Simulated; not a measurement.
# Ni2, PBE: a self-consistent calculation at fixed positions

Program: an electronic-structure code (development build), plane waves with its own PAW datasets. The system is an isolated atom, molecule or cluster in a periodic box.

## Input

Lengths are in Å, energies in eV and positions fractional. Keys for the starting density, mixing and convergence are left out.

```yaml
crystal:
  lattice:
    - [11.238835, 0.0, 0.0]
    - [0.0, 7.404768, 0.0]
    - [0.0, 0.0, 10.910609]
  atoms:
    - { symbol: Ni, position: [0.514027, 0.958607, 0.237044] }
    - { symbol: Ni, position: [0.374989, 0.912876, 0.458741] }
kpoints:
  mp_grid: { grid: [1, 1, 1], shift: [0.0, 0.0, 0.0] }
magnetization:
  spin_polarized: false
scf:
  occupations: { method: fermi_dirac }
  lower_state_search: "off"
hamiltonian:
  pseudopotentials: { kind: paw }
  xc: pbe
basis:
  ecutwfc: 420
```

## Result

- Free energy: -11671.2277 eV per cell, -5835.6139 eV per atom (its zero depends on the PAW datasets)
- Energy extrapolated to zero smearing: -11670.9299 eV per cell
- Valence electrons: 36
- k-points at the start of the run: 1
- Spin: not polarised

Electrons near each atom are the smooth valence density's integral over a sphere (radii in Å: Ni 1.38). The spheres may overlap, only waves up to 11 Å⁻¹ are summed, and the values aren't ionic charges.

| Atom | Electrons |
|---|---|
| Ni 1 | 16.83 |
| Ni 2 | 16.83 |

Long-wave Fourier components of the smooth valence density, as its integral over the cell times exp(-iG·r), in electrons:

| h k l | d, Å | Re | Im |
|---|---|---|---|
| 1 0 0 | 11.239 | -29.9 | -10.9 |
| 0 0 1 | 10.911 | -15.6 | -22.1 |
| 1 0 1 | 7.828 | 8.70 | 31.9 |
| 1 0 -1 | 7.828 | 12.1 | -8.44 |
| 0 1 0 | 7.405 | 30.9 | 13.2 |
| 1 1 0 | 6.183 | -20.3 | -19.0 |
| 1 -1 0 | 6.183 | -31.8 | 1.75 |
| 0 1 1 | 6.127 | -5.94 | -27.7 |
| 0 1 -1 | 6.127 | -19.0 | 11.7 |
| 2 0 0 | 5.619 | 16.2 | 13.6 |
| 0 0 2 | 5.455 | -2.03 | 5.71 |
| 1 1 1 | 5.380 | -4.41 | 31.9 |
| 1 1 -1 | 5.380 | 9.47 | -1.95 |
| 1 -1 1 | 5.380 | 18.5 | 23.4 |

This state isn't known to be the ground state.
